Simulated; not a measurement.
# BaMnO3, a composed functional: a self-consistent calculation at fixed positions

Program: an electronic-structure code (development build), plane waves with its own PAW datasets. The cell is a known structure type with other elements put in, at an estimated volume. It was generated, and needn't be a real material.

## Input

Lengths are in Å, energies in eV and positions fractional. Keys for the starting density, mixing and convergence are left out.

```yaml
crystal:
  lattice:
    - [4.03326531, 0.0, 0.0]
    - [0.0, 4.03326531, 0.0]
    - [0.0, 0.0, 4.03326531]
  atoms:
    - { symbol: Ba, position: [0.0, 0.0, 0.0] }
    - { symbol: Mn, position: [0.5, 0.5, 0.5] }
    - { symbol: O, position: [0.5, 0.5, 0.0] }
    - { symbol: O, position: [0.0, 0.5, 0.5] }
    - { symbol: O, position: [0.5, 0.0, 0.5] }
kpoints:
  mp_grid: { grid: [5, 5, 5], shift: [0.0, 0.0, 0.0] }
magnetization:
  spin_polarized: false
scf:
  occupations: { method: fermi_dirac }
  lower_state_search: "off"
hamiltonian:
  pseudopotentials: { kind: paw }
  xc: { exchange: { rpbe: 0.78, rpw86: 0.22 }, correlation: lda }
basis:
  ecutwfc: 420
```

## Result

- Free energy: -11704.0334 eV per cell, -2340.8067 eV per atom (its zero depends on the PAW datasets)
- Energy extrapolated to zero smearing: -11703.9251 eV per cell
- Valence electrons: 43
- k-points at the start of the run: 10
- Spin: not polarised

Electrons near each atom are the smooth valence density's integral over a sphere (radii in Å: Ba 1.40, Mn 1.40, O 0.95). The spheres may overlap, only waves up to 11 Å⁻¹ are summed, and the values aren't ionic charges.

| Atom | Electrons |
|---|---|
| Ba 1 | 7.43 |
| Mn 2 | 14.87 |
| O 3 | 5.65 |
| O 4 | 5.65 |
| O 5 | 5.65 |

Long-wave Fourier components of the smooth valence density, as the integral over the cell of the density times exp(-iG·r), in electrons:

| h k l | d, Å | Re | Im |
|---|---|---|---|
| 0 0 1 | 4.033 | -11.7 | 0.00 |
| 0 1 0 | 4.033 | -11.7 | 0.00 |
| 1 0 0 | 4.033 | -11.7 | 0.00 |
| 0 1 1 | 2.852 | 8.68 | 0.00 |
| 0 1 -1 | 2.852 | 8.68 | 0.00 |
| 1 0 1 | 2.852 | 8.68 | 0.00 |
| 1 0 -1 | 2.852 | 8.68 | 0.00 |
| 1 1 0 | 2.852 | 8.68 | 0.00 |
| 1 -1 0 | 2.852 | 8.68 | 0.00 |
| 1 1 1 | 2.329 | 4.27 | 0.00 |
| 1 1 -1 | 2.329 | 4.27 | 0.00 |
| 1 -1 1 | 2.329 | 4.27 | 0.00 |
| 1 -1 -1 | 2.329 | 4.27 | 0.00 |
| 0 0 2 | 2.017 | 17.7 | 0.00 |

This state isn't known to be the ground state. Spin polarisation was switched off, and a magnetic state may lie much lower.
